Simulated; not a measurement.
# Ti2Cl2O2, PBE +U: a self-consistent calculation at fixed positions

Program: an electronic-structure code (development build), plane waves with its own PAW datasets. The cell is strained, with displaced atoms. It was generated, and needn't be a real material.

## Input

Lengths are in Å, energies in eV and positions fractional. Keys for the starting density, mixing and convergence are left out.

```yaml
crystal:
  lattice:
    - [3.898465, 0.029231, 0.046425]
    - [0.026069, 3.434344, -0.025714]
    - [0.098363, -0.061091, 8.485443]
  atoms:
    - { symbol: Ti, position: [0.999748, 0.469783, 0.114864] }
    - { symbol: Ti, position: [0.514782, 0.96562, 0.87851] }
    - { symbol: Cl, position: [0.978915, 0.003423, 0.296555] }
    - { symbol: Cl, position: [0.426839, 0.495431, 0.708951] }
    - { symbol: O, position: [0.964312, 0.986713, 0.946745] }
    - { symbol: O, position: [0.487613, 0.542867, 0.053872] }
kpoints:
  mp_grid: { grid: [5, 5, 2], shift: [0.5, 0.0, 0.0] }
magnetization:
  spin_polarized: true
scf:
  occupations: { method: fermi_dirac }
hamiltonian:
  pseudopotentials: { kind: paw }
  xc: pbe
  hubbard:
    projectors: all-electron-ortho-atomic
    sites: [{ species: Ti, l: d, u_eff: 3.08 }]
basis:
  ecutwfc: 420
```

## Result

- Free energy: -8297.2533 eV per cell, -1382.8756 eV per atom (its zero depends on the PAW datasets)
- Energy extrapolated to zero smearing: -8297.2533 eV per cell
- Valence electrons: 50
- k-points at the start of the run: 26
- Spin: collinear
- Total spin moment of the cell: about 2.0 μB

Electrons near each atom are the smooth valence density's integral over a sphere (radii in Å: Ti 1.40, Cl 1.28, O 0.95). The spheres may overlap, only waves up to 11 Å⁻¹ are summed, and the values aren't ionic charges. The spin moments are the program's own, from other spheres that don't overlap.

| Atom | Electrons | Spin moment, μB |
|---|---|---|
| Ti 1 | 11.19 | 0.70 |
| Ti 2 | 11.42 | 0.64 |
| Cl 3 | 6.36 | 0.00 |
| Cl 4 | 6.40 | 0.00 |
| O 5 | 5.76 | -0.02 |
| O 6 | 5.74 | -0.02 |

Long-wave Fourier components of the smooth valence density, as its integral over the cell times exp(-iG·r), in electrons:

| h k l | d, Å | Re | Im |
|---|---|---|---|
| 0 0 1 | 8.483 | 23.7 | 0.36 |
| 0 0 2 | 4.242 | 1.31 | 0.35 |
| 1 0 0 | 3.897 | 0.34 | 0.10 |
| 1 0 1 | 3.574 | 1.29 | -14.1 |
| 1 0 -1 | 3.510 | -1.44 | 16.9 |
| 0 1 0 | 3.434 | 0.14 | 1.73 |
| 0 1 -1 | 3.200 | 1.55 | -3.83 |
| 0 1 1 | 3.167 | -1.94 | 7.26 |
| 1 0 2 | 2.904 | -2.04 | -3.86 |
| 1 0 -2 | 2.837 | 2.73 | 6.75 |
| 0 0 3 | 2.828 | 0.86 | -0.78 |
| 0 1 -2 | 2.689 | 1.82 | -19.8 |
| 0 1 2 | 2.650 | -2.42 | 21.8 |
| 1 1 0 | 2.596 | 0.42 | 0.03 |

This state isn't known to be the ground state.
